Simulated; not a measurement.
# Ni2I4, PBE: a self-consistent calculation at fixed positions

Program: an electronic-structure code (development build), plane waves with its own PAW datasets. The cell is strained, with displaced atoms. It was generated, and needn't be a real material.

## Input

Lengths are in Å, energies in eV and positions fractional. Keys for the starting density, mixing and convergence are left out.

```yaml
crystal:
  lattice:
    - [5.920455, 3.402065, -0.029698]
    - [-1.964768, 3.386967, 0.005998]
    - [1.943502, 1.128346, 6.539915]
  atoms:
    - { symbol: Ni, position: [0.984168, 0.990742, 0.990603] }
    - { symbol: Ni, position: [0.512903, 0.536839, 0.978008] }
    - { symbol: I, position: [0.262942, 0.497273, 0.727515] }
    - { symbol: I, position: [0.744318, 0.967852, 0.787863] }
    - { symbol: I, position: [0.187693, 0.014816, 0.254631] }
    - { symbol: I, position: [0.727193, 0.476846, 0.242355] }
kpoints:
  mp_grid: { grid: [3, 5, 3], shift: [0.5, 0.0, 0.5] }
magnetization:
  spin_polarized: false
scf:
  occupations: { method: fermi_dirac }
  lower_state_search: "off"
hamiltonian:
  pseudopotentials: { kind: paw }
  xc: pbe
basis:
  ecutwfc: 420
```

## Result

- Free energy: -41730.7493 eV per cell, -6955.1249 eV per atom (its zero depends on the PAW datasets)
- Energy extrapolated to zero smearing: -41730.5999 eV per cell
- Valence electrons: 104
- k-points at the start of the run: 23
- Spin: not polarised

Electrons near each atom are the smooth valence density's integral over a sphere (radii in Å: Ni 1.38, I 1.40). The spheres may overlap, only waves up to 11 Å⁻¹ are summed, and the values aren't ionic charges.

| Atom | Electrons |
|---|---|
| Ni 1 | 17.36 |
| Ni 2 | 17.36 |
| I 3 | 15.02 |
| I 4 | 15.16 |
| I 5 | 15.05 |
| I 6 | 15.03 |

Long-wave Fourier components of the smooth valence density, as its integral over the cell times exp(-iG·r), in electrons:

| h k l | d, Å | Re | Im |
|---|---|---|---|
| 0 0 1 | 6.550 | 35.1 | 2.71 |
| 1 0 0 | 6.467 | 1.80 | 3.96 |
| 1 0 1 | 5.584 | 0.76 | 3.02 |
| 1 0 -1 | 4.004 | -0.84 | 13.9 |
| 0 1 0 | 3.916 | 0.20 | 3.69 |
| 1 0 2 | 3.393 | -8.01 | 0.93 |
| 0 1 1 | 3.365 | -1.36 | 2.98 |
| 2 0 1 | 3.359 | 14.8 | -0.16 |
| 1 -1 0 | 3.357 | 36.3 | 3.78 |
| 0 1 -1 | 3.356 | 8.81 | 6.16 |
| 1 1 0 | 3.342 | 32.0 | -1.54 |
| 0 0 2 | 3.275 | -14.0 | 7.08 |
| 2 0 0 | 3.234 | -11.6 | -9.17 |
| 1 -1 1 | 3.208 | -13.3 | 3.97 |

This state isn't known to be the ground state.
